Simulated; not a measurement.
# Os4Se8, PBE: a self-consistent calculation at fixed positions

Program: an electronic-structure code (development build), plane waves with its own PAW datasets. The cell is a slab in vacuum. It was generated, and needn't be a real material.

## Input

Lengths are in Å, energies in eV and positions fractional. Keys for the starting density, mixing and convergence are left out.

```yaml
crystal:
  lattice:
    - [6.060886, 0.0, 0.0]
    - [0.007854, 6.050027, 0.0]
    - [0.0, 0.0, 24.1063714]
  atoms:
    - { symbol: Os, position: [0.994219, 0.026667, 0.38732767] }
    - { symbol: Os, position: [0.485032, 0.497546, 0.39420937] }
    - { symbol: Os, position: [0.022304, 0.498731, 0.51363854] }
    - { symbol: Os, position: [0.486648, 0.000539, 0.52385721] }
    - { symbol: Se, position: [0.349602, 0.404429, 0.48533892] }
    - { symbol: Se, position: [0.897245, 0.133587, 0.53527302] }
    - { symbol: Se, position: [0.631077, 0.88706, 0.42781864] }
    - { symbol: Se, position: [0.142169, 0.58106, 0.60519578] }
    - { symbol: Se, position: [0.647554, 0.618862, 0.54423296] }
    - { symbol: Se, position: [0.145716, 0.914454, 0.49096189] }
    - { symbol: Se, position: [0.382229, 0.113234, 0.61267233] }
    - { symbol: Se, position: [0.889599, 0.348216, 0.42552384] }
kpoints:
  mp_grid: { grid: [3, 3, 1], shift: [0.5, 0.5, 0.0] }
magnetization:
  spin_polarized: false
scf:
  occupations: { method: fermi_dirac }
hamiltonian:
  pseudopotentials: { kind: paw }
  xc: pbe
basis:
  ecutwfc: 420
```

## Result

- Free energy: -89279.7067 eV per cell, -7439.9756 eV per atom (its zero depends on the PAW datasets)
- Energy extrapolated to zero smearing: -89279.5193 eV per cell
- Valence electrons: 192
- k-points at the start of the run: 5
- Spin: not polarised

Electrons near each atom are the smooth valence density's integral over a sphere (radii in Å: Os 1.40, Se 1.40). The spheres may overlap, only waves up to 11 Å⁻¹ are summed, and the values aren't ionic charges.

| Atom | Electrons |
|---|---|
| Os 1 | 14.67 |
| Os 2 | 14.49 |
| Os 3 | 15.33 |
| Os 4 | 15.01 |
| Se 5 | 15.48 |
| Se 6 | 15.26 |
| Se 7 | 14.98 |
| Se 8 | 14.86 |
| Se 9 | 15.02 |
| Se 10 | 15.35 |
| Se 11 | 14.87 |
| Se 12 | 15.29 |

Long-wave Fourier components of the smooth valence density, as the integral over the cell of the density times exp(-iG·r), in electrons:

| h k l | d, Å | Re | Im |
|---|---|---|---|
| 0 0 1 | 24.106 | -171 | -4.84 |
| 0 0 2 | 12.053 | 119 | 6.96 |
| 0 0 3 | 8.036 | -56.4 | -4.97 |
| 1 0 0 | 6.061 | 2.77 | -7.88 |
| 0 1 0 | 6.050 | 0.24 | -9.09 |
| 0 0 4 | 6.027 | 7.61 | -0.81 |
| 1 0 1 | 5.878 | 11.9 | 2.68 |
| 1 0 -1 | 5.878 | -17.9 | 8.57 |
| 0 1 1 | 5.868 | -1.50 | 5.88 |
| 0 1 -1 | 5.868 | 1.87 | 8.93 |
| 1 0 2 | 5.415 | -18.6 | 3.17 |
| 1 0 -2 | 5.415 | 25.8 | -4.54 |
| 0 1 2 | 5.407 | 2.26 | -1.03 |
| 0 1 -2 | 5.407 | -4.10 | -5.63 |

This state isn't known to be the ground state.
